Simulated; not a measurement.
# O4I2Bi2Ga2, a composed functional: a self-consistent calculation at fixed positions

Program: an electronic-structure code (development build), plane waves with its own PAW datasets. The cell is a known structure type with other elements put in, at an estimated volume. It was generated, and needn't be a real material.

## Input

Lengths are in Å, energies in eV and positions fractional. Keys for the starting density, mixing and convergence are left out.

```yaml
crystal:
  lattice:
    - [5.796415, 0.0, 0.0]
    - [2.898208, -6.718215, 0.0]
    - [0.0, 0.0, -5.577943]
  atoms:
    - { symbol: O, position: [0.251, 0.0, 0.0] }
    - { symbol: O, position: [0.749, 0.0, 0.5] }
    - { symbol: O, position: [0.749, 0.0, 0.0] }
    - { symbol: O, position: [0.251, 0.0, 0.5] }
    - { symbol: I, position: [0.748, 0.504, 0.75] }
    - { symbol: I, position: [0.252, 0.496, 0.25] }
    - { symbol: Bi, position: [0.0689, 0.8622, 0.75] }
    - { symbol: Bi, position: [0.9311, 0.1378, 0.25] }
    - { symbol: Ga, position: [0.3971, 0.2058, 0.75] }
    - { symbol: Ga, position: [0.6029, 0.7942, 0.25] }
kpoints:
  mp_grid: { grid: [4, 3, 3], shift: [0.0, 0.5, 0.0] }
magnetization:
  spin_polarized: false
scf:
  occupations: { method: cold, width: 0.1243 }
  lower_state_search: "off"
hamiltonian:
  pseudopotentials: { kind: paw }
  xc: { exchange: r2scan, correlation: pbe }
basis:
  ecutwfc: 500
```

## Result

- Free energy: -49724.9164 eV per cell, -4972.4916 eV per atom (its zero depends on the PAW datasets)
- Energy extrapolated to zero smearing: -49724.9157 eV per cell
- Valence electrons: 114
- k-points at the start of the run: 14
- Spin: not polarised

Electrons near each atom are the smooth valence density's integral over a sphere (radii in Å: O 0.95, I 1.40, Bi 1.40, Ga 1.40). The spheres may overlap, only waves up to 11 Å⁻¹ are summed, and the values aren't ionic charges.

| Atom | Electrons |
|---|---|
| O 1 | 5.63 |
| O 2 | 5.63 |
| O 3 | 5.63 |
| O 4 | 5.63 |
| I 5 | 15.04 |
| I 6 | 15.04 |
| Bi 7 | 12.74 |
| Bi 8 | 12.74 |
| Ga 9 | 11.37 |
| Ga 10 | 11.37 |

Long-wave Fourier components of the smooth valence density, as its integral over the cell times exp(-iG·r), in electrons:

| h k l | d, Å | Re | Im |
|---|---|---|---|
| 0 1 0 | 6.718 | 15.5 | 0.00 |
| 1 0 0 | 5.322 | 2.84 | 0.00 |
| 1 1 0 | 5.322 | 2.84 | 0.00 |
| 0 1 1 | 4.292 | 3.49 | 0.00 |
| 0 1 -1 | 4.292 | -3.49 | 0.00 |
| 1 0 1 | 3.851 | -3.96 | 0.00 |
| 1 0 -1 | 3.851 | 3.96 | 0.00 |
| 1 1 1 | 3.851 | 3.96 | 0.00 |
| 1 1 -1 | 3.851 | -3.96 | 0.00 |
| 1 2 0 | 3.544 | 12.5 | 0.00 |
| 1 -1 0 | 3.544 | 12.5 | 0.00 |
| 0 2 0 | 3.359 | 22.2 | 0.00 |
| 1 2 1 | 2.991 | -51.9 | 0.00 |
| 1 2 -1 | 2.991 | 51.9 | 0.00 |

This state isn't known to be the ground state.
